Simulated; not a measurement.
# CoN2C2S2, PBE: a self-consistent calculation at fixed positions

Program: an electronic-structure code (development build), plane waves with its own PAW datasets. The cell is a slab in vacuum. It was generated, and needn't be a real material.

## Input

Lengths are in Å, energies in eV and positions fractional. Keys for the starting density, mixing and convergence are left out.

```yaml
crystal:
  lattice:
    - [5.523394, 0.0, 0.0]
    - [-2.720237, 6.523873, 0.0]
    - [0.0, 0.0, 11.732749]
  atoms:
    - { symbol: Co, position: [0.952168, 0.966029, 0.040342] }
    - { symbol: "N", position: [0.293116, 0.652244, 0.234595] }
    - { symbol: "N", position: [0.294471, 0.06817, 0.128501] }
    - { symbol: C, position: [0.075211, 0.622606, 0.195093] }
    - { symbol: C, position: [0.500379, 0.079095, 0.168463] }
    - { symbol: S, position: [0.816501, 0.629874, 0.147687] }
    - { symbol: S, position: [0.757143, 0.082856, 0.225129] }
kpoints:
  mp_grid: { grid: [4, 3, 1], shift: [0.0, 0.5, 0.0] }
magnetization:
  spin_polarized: false
scf:
  occupations: { method: fermi_dirac }
  lower_state_search: "off"
hamiltonian:
  pseudopotentials: { kind: paw }
  xc: pbe
basis:
  ecutwfc: 420
```

## Result

- Free energy: -8193.7624 eV per cell, -1170.5375 eV per atom (its zero depends on the PAW datasets)
- Energy extrapolated to zero smearing: -8193.6024 eV per cell
- Valence electrons: 47
- k-points at the start of the run: 7
- Spin: not polarised

Electrons near each atom are the smooth valence density's integral over a sphere (radii in Å: Co 1.39, N 1.02, C 1.06, S 1.32). The spheres may overlap, only waves up to 11 Å⁻¹ are summed, and the values aren't ionic charges.

| Atom | Electrons |
|---|---|
| Co 1 | 16.04 |
| N 2 | 5.07 |
| N 3 | 5.24 |
| C 4 | 4.80 |
| C 5 | 4.86 |
| S 6 | 5.74 |
| S 7 | 5.70 |

Long-wave Fourier components of the smooth valence density, as its integral over the cell times exp(-iG·r), in electrons:

| h k l | d, Å | Re | Im |
|---|---|---|---|
| 0 0 1 | 11.733 | 27.2 | -29.8 |
| 0 1 0 | 6.524 | 18.1 | 7.18 |
| 0 0 2 | 5.866 | -1.53 | -24.2 |
| 0 1 1 | 5.702 | 20.8 | -2.03 |
| 0 1 -1 | 5.702 | 11.8 | 9.72 |
| 1 0 0 | 5.098 | 13.5 | 2.93 |
| 1 -1 0 | 5.075 | 6.59 | -2.30 |
| 1 0 1 | 4.676 | 13.1 | 0.45 |
| 1 0 -1 | 4.676 | 13.2 | 6.38 |
| 1 -1 1 | 4.658 | 11.8 | -0.11 |
| 1 -1 -1 | 4.658 | 13.5 | -8.51 |
| 0 1 2 | 4.362 | 14.9 | -10.1 |
| 0 1 -2 | 4.362 | 9.57 | 9.17 |
| 0 0 3 | 3.911 | -4.31 | -5.21 |

This state isn't known to be the ground state.
